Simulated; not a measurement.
# B2Sn5Rh6, PBE +U: a self-consistent calculation at fixed positions

Program: an electronic-structure code (development build), plane waves with its own PAW datasets. The cell is strained, with displaced atoms. It was generated, and needn't be a real material.

## Input

Lengths are in Å, energies in eV and positions fractional. Keys for the starting density, mixing and convergence are left out.

```yaml
crystal:
  lattice:
    - [3.271253, 5.710989, 0.046002]
    - [-3.343601, 5.752759, -0.05988]
    - [0.090119, -0.00682, 5.607501]
  atoms:
    - { symbol: B, position: [0.007422, 0.992222, 0.540277] }
    - { symbol: Sn, position: [0.007556, 0.571434, 0.982983] }
    - { symbol: Sn, position: [0.589156, 0.380705, 0.014893] }
    - { symbol: Sn, position: [0.379078, 0.993476, 0.002757] }
    - { symbol: B, position: [0.951067, 0.063924, 0.034934] }
    - { symbol: Sn, position: [0.367244, 0.341106, 0.491139] }
    - { symbol: Sn, position: [0.675027, 0.646596, 0.487005] }
    - { symbol: Rh, position: [0.266148, 0.708425, 0.228611], spin: 1.0 }
    - { symbol: Rh, position: [0.780116, 0.948998, 0.732618], spin: 1.0 }
    - { symbol: Rh, position: [0.00089, 0.268867, 0.247725], spin: 1.0 }
    - { symbol: Rh, position: [0.236437, 0.764959, 0.750994], spin: 1.0 }
    - { symbol: Rh, position: [0.743783, 0.981621, 0.306749], spin: 1.0 }
    - { symbol: Rh, position: [0.004017, 0.246714, 0.743644], spin: 1.0 }
kpoints:
  mp_grid: { grid: [3, 3, 3], shift: [0.5, 0.5, 0.5] }
magnetization:
  spin_polarized: true
scf:
  occupations: { method: fermi_dirac }
hamiltonian:
  pseudopotentials: { kind: paw }
  xc: pbe
  hubbard:
    sites: [{ species: Rh, l: d, u_eff: 3.47 }]
    projectors: all-electron-ortho-atomic
basis:
  ecutwfc: 420
```

## Result

- Free energy: -68839.0169 eV per cell, -5295.3090 eV per atom (its zero depends on the PAW datasets)
- Energy extrapolated to zero smearing: -68838.9537 eV per cell
- Valence electrons: 178
- k-points at the start of the run: 14
- Spin: collinear, with every site's spin moment under 0.01 μB

Electrons near each atom are the smooth valence density's integral over a sphere (radii in Å: B 1.15, Sn 1.40, Rh 1.40). The spheres may overlap, only waves up to 11 Å⁻¹ are summed, and the values aren't ionic charges.

| Atom | Electrons |
|---|---|
| B 1 | 3.30 |
| Sn 2 | 12.44 |
| Sn 3 | 12.45 |
| Sn 4 | 12.39 |
| B 5 | 3.05 |
| Sn 6 | 12.23 |
| Sn 7 | 12.24 |
| Rh 8 | 16.60 |
| Rh 9 | 16.76 |
| Rh 10 | 16.77 |
| Rh 11 | 16.74 |
| Rh 12 | 16.62 |
| Rh 13 | 16.75 |

Long-wave Fourier components of the smooth valence density, as its integral over the cell times exp(-iG·r), in electrons:

| h k l | d, Å | Re | Im |
|---|---|---|---|
| 0 1 0 | 5.759 | 8.75 | 2.24 |
| 1 1 0 | 5.731 | 13.1 | 1.96 |
| 1 0 0 | 5.697 | 16.5 | -0.66 |
| 0 0 1 | 5.605 | 6.38 | -0.59 |
| 0 1 -1 | 4.076 | 2.88 | -8.39 |
| 1 0 1 | 4.050 | 5.62 | -2.49 |
| 1 1 -1 | 4.012 | 2.87 | -7.57 |
| 1 1 1 | 4.003 | 4.52 | -5.89 |
| 0 1 1 | 3.960 | -5.53 | 5.71 |
| 1 0 -1 | 3.943 | 4.05 | -18.7 |
| 1 2 0 | 3.326 | -20.9 | 24.2 |
| 1 -1 0 | 3.306 | -9.12 | 27.1 |
| 2 1 0 | 3.290 | -19.4 | -34.8 |
| 1 -1 1 | 2.888 | -23.2 | -12.9 |

This state isn't known to be the ground state.
